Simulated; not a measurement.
# Zn2Au2Yb, r2SCAN: a self-consistent calculation at fixed positions

Program: an electronic-structure code (development build), plane waves with its own PAW datasets. The cell is a known structure type with other elements put in, at an estimated volume. It was generated, and needn't be a real material.

## Input

Lengths are in Å, energies in eV and positions fractional. Keys for the starting density, mixing and convergence are left out.

```yaml
crystal:
  lattice:
    - [0.0, 4.097926, 0.0]
    - [4.097926, 0.0, 0.0]
    - [2.048963, 2.048963, -5.544443]
  atoms:
    - { symbol: Zn, position: [0.3863, 0.3863, 0.2274] }
    - { symbol: Zn, position: [0.6137, 0.6137, 0.7726] }
    - { symbol: Au, position: [0.75, 0.25, 0.5] }
    - { symbol: Au, position: [0.25, 0.75, 0.5] }
    - { symbol: Yb, position: [0.0, 0.0, 0.0] }
kpoints:
  mp_grid: { grid: [5, 5, 3], shift: [0.0, 0.0, 0.5] }
magnetization:
  spin_polarized: false
scf:
  occupations: { method: fermi_dirac, width: 0.053 }
  lower_state_search: "off"
hamiltonian:
  pseudopotentials: { kind: paw }
  xc: r2scan
basis:
  ecutwfc: 500
```

## Result

- Free energy: -46786.4522 eV per cell, -9357.2904 eV per atom (its zero depends on the PAW datasets)
- Energy extrapolated to zero smearing: -46786.4357 eV per cell
- Valence electrons: 86
- k-points at the start of the run: 24
- Spin: not polarised

Electrons near each atom are the smooth valence density's integral over a sphere (radii in Å: Zn 1.40, Au 1.40, Yb 1.40). The spheres may overlap, only waves up to 11 Å⁻¹ are summed, and the values aren't ionic charges.

| Atom | Electrons |
|---|---|
| Zn 1 | 11.56 |
| Zn 2 | 11.56 |
| Au 3 | 18.05 |
| Au 4 | 18.05 |
| Yb 5 | 22.01 |

Long-wave Fourier components of the smooth valence density, as its integral over the cell times exp(-iG·r), in electrons:

| h k l | d, Å | Re | Im |
|---|---|---|---|
| 0 0 1 | 5.544 | -8.71 | 0.00 |
| 0 1 0 | 3.844 | 4.19 | 0.00 |
| 0 1 1 | 3.844 | 4.19 | 0.00 |
| 1 0 0 | 3.844 | 4.19 | 0.00 |
| 1 0 1 | 3.844 | 4.19 | 0.00 |
| 1 1 1 | 2.898 | 9.93 | 0.00 |
| 1 -1 0 | 2.898 | 9.91 | 0.00 |
| 0 0 2 | 2.772 | 21.9 | 0.00 |
| 0 1 2 | 2.745 | 24.2 | 0.00 |
| 0 1 -1 | 2.745 | 24.2 | 0.00 |
| 1 0 2 | 2.745 | 24.2 | 0.00 |
| 1 0 -1 | 2.745 | 24.2 | 0.00 |
| 1 1 0 | 2.568 | 37.1 | 0.00 |
| 1 1 2 | 2.568 | 37.1 | 0.00 |

This state isn't known to be the ground state.
